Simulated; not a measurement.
# Ir2Li2Sn8, r2SCAN: a self-consistent calculation at fixed positions

Program: an electronic-structure code (development build), plane waves with its own PAW datasets. The cell is strained, with displaced atoms. It was generated, and needn't be a real material.

## Input

Lengths are in Å, energies in eV and positions fractional. Keys for the starting density, mixing and convergence are left out.

```yaml
crystal:
  lattice:
    - [0.074486, 6.350617, -0.062348]
    - [6.547321, 0.074486, -0.082662]
    - [3.382051, 3.266215, -5.602551]
  atoms:
    - { symbol: Ir, position: [0.288677, 0.27102, 0.478009] }
    - { symbol: Ir, position: [0.699091, 0.750459, 0.498253] }
    - { symbol: Li, position: [0.008901, 0.993467, 0.987181] }
    - { symbol: Li, position: [0.506619, 0.489729, 0.010908] }
    - { symbol: Sn, position: [0.711347, 0.534372, 0.274046] }
    - { symbol: Sn, position: [0.531373, 0.007664, 0.27858] }
    - { symbol: Sn, position: [0.051116, 0.238443, 0.247699] }
    - { symbol: Sn, position: [0.219747, 0.695744, 0.286337] }
    - { symbol: Sn, position: [0.794293, 0.259999, 0.744434] }
    - { symbol: Sn, position: [0.956073, 0.786695, 0.755715] }
    - { symbol: Sn, position: [0.481233, 0.949956, 0.761442] }
    - { symbol: Sn, position: [0.285185, 0.464928, 0.71513] }
kpoints:
  mp_grid: { grid: [4, 3, 3], shift: [0.5, 0.5, 0.5] }
magnetization:
  spin_polarized: false
scf:
  occupations: { method: cold, width: 0.1871 }
  lower_state_search: "off"
hamiltonian:
  pseudopotentials: { kind: paw }
  xc: r2scan
basis:
  ecutwfc: 500
```

## Result

- Free energy: -72617.3067 eV per cell, -6051.4422 eV per atom (its zero depends on the PAW datasets)
- Energy extrapolated to zero smearing: -72617.3095 eV per cell
- Valence electrons: 152
- k-points at the start of the run: 18
- Spin: not polarised

Electrons near each atom are the smooth valence density's integral over a sphere (radii in Å: Ir 1.40, Li 1.40, Sn 1.40). The spheres may overlap, only waves up to 11 Å⁻¹ are summed, and the values aren't ionic charges.

| Atom | Electrons |
|---|---|
| Ir 1 | 16.27 |
| Ir 2 | 16.31 |
| Li 3 | 3.02 |
| Li 4 | 3.08 |
| Sn 5 | 12.54 |
| Sn 6 | 12.60 |
| Sn 7 | 12.30 |
| Sn 8 | 12.42 |
| Sn 9 | 12.36 |
| Sn 10 | 12.31 |
| Sn 11 | 12.40 |
| Sn 12 | 12.53 |

Long-wave Fourier components of the smooth valence density, as its integral over the cell times exp(-iG·r), in electrons:

| h k l | d, Å | Re | Im |
|---|---|---|---|
| 0 1 1 | 5.695 | 4.11 | 3.64 |
| 0 1 0 | 5.571 | -3.01 | 2.15 |
| 1 0 1 | 5.551 | 5.10 | 4.71 |
| 0 0 1 | 5.528 | -31.7 | -1.84 |
| 1 0 0 | 5.461 | -8.71 | -0.21 |
| 1 1 1 | 4.609 | 2.68 | 2.35 |
| 1 -1 0 | 4.506 | 6.99 | 10.5 |
| 1 1 2 | 3.596 | -12.0 | -3.23 |
| 1 -1 -1 | 3.499 | -15.0 | -2.92 |
| 1 1 0 | 3.486 | -20.5 | 0.88 |
| 1 -1 1 | 3.486 | -16.9 | -5.15 |
| 0 2 1 | 3.272 | -1.69 | -2.19 |
| 0 1 2 | 3.246 | -5.33 | 4.07 |
| 1 0 2 | 3.214 | -5.93 | -4.41 |

This state isn't known to be the ground state.
